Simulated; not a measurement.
# Ge2Al3Hf2H2Br2, a composed functional: a self-consistent calculation at fixed positions

Program: an electronic-structure code (development build), plane waves with its own PAW datasets. The cell is a stack of two films. It was generated, and needn't be a real material.

## Input

Lengths are in Å, energies in eV and positions fractional. Keys for the starting density, mixing and convergence are left out.

```yaml
crystal:
  lattice:
    - [6.626769, 0.006342, -0.080964]
    - [0.541887, 3.718074, 0.008341]
    - [-0.093827, 0.030467, 7.654739]
  atoms:
    - { symbol: Ge, position: [0.56175, 0.083296, 0.232363] }
    - { symbol: Ge, position: [0.070279, 0.394898, 0.105305] }
    - { symbol: Al, position: [0.273919, 0.796083, 0.399418] }
    - { symbol: Al, position: [0.789984, 0.546187, 0.27655] }
    - { symbol: Al, position: [0.863575, 0.013883, 0.066224] }
    - { symbol: Hf, position: [0.773966, 0.757548, 0.872801] }
    - { symbol: Hf, position: [0.357519, 0.262524, 0.616336] }
    - { symbol: H, position: [0.56434, 0.82103, 0.589043] }
    - { symbol: H, position: [0.578259, 0.292611, 0.869475] }
    - { symbol: Br, position: [0.243098, 0.753085, 0.867484] }
    - { symbol: Br, position: [0.925019, 0.269629, 0.585163] }
kpoints:
  mp_grid: { grid: [3, 5, 3], shift: [0.5, 0.0, 0.5] }
magnetization:
  spin_polarized: false
scf:
  occupations: { method: cold, width: 0.1334 }
  lower_state_search: "off"
hamiltonian:
  pseudopotentials: { kind: paw }
  xc: { exchange: { rpw86: 0.9, slater: 0.1 }, correlation: lyp }
basis:
  ecutwfc: 420
```

## Result

- Free energy: -47362.8607 eV per cell, -4305.7146 eV per atom (its zero depends on the PAW datasets)
- Energy extrapolated to zero smearing: -47362.8598 eV per cell
- Valence electrons: 105
- k-points at the start of the run: 23
- Spin: not polarised

Electrons near each atom are the smooth valence density's integral over a sphere (radii in Å: Ge 1.40, Al 1.40, Hf 1.40, H 0.66, Br 1.40). The spheres may overlap, only waves up to 11 Å⁻¹ are summed, and the values aren't ionic charges.

| Atom | Electrons |
|---|---|
| Ge 1 | 13.18 |
| Ge 2 | 13.39 |
| Al 3 | 2.20 |
| Al 4 | 2.53 |
| Al 5 | 4.41 |
| Hf 6 | 24.32 |
| Hf 7 | 24.03 |
| H 8 | 0.67 |
| H 9 | 0.64 |
| Br 10 | 6.22 |
| Br 11 | 6.15 |

Long-wave Fourier components of the smooth valence density, as its integral over the cell times exp(-iG·r), in electrons:

| h k l | d, Å | Re | Im |
|---|---|---|---|
| 0 0 1 | 7.653 | 9.29 | 16.4 |
| 1 0 0 | 6.555 | -6.10 | 3.56 |
| 1 0 -1 | 5.042 | 17.1 | 23.2 |
| 1 0 1 | 4.917 | 17.9 | 19.6 |
| 0 0 2 | 3.826 | -4.34 | -11.9 |
| 0 1 0 | 3.717 | 0.48 | -10.8 |
| 1 1 0 | 3.456 | -43.4 | 19.0 |
| 0 1 1 | 3.354 | -13.1 | 20.5 |
| 1 0 -2 | 3.342 | 42.2 | -10.7 |
| 0 1 -1 | 3.333 | 6.93 | 28.4 |
| 2 0 0 | 3.277 | -9.87 | 11.1 |
| 1 0 2 | 3.269 | -18.7 | -2.00 |
| 1 1 -1 | 3.157 | -5.49 | 3.06 |
| 1 1 1 | 3.143 | -12.1 | -9.66 |

This state isn't known to be the ground state.
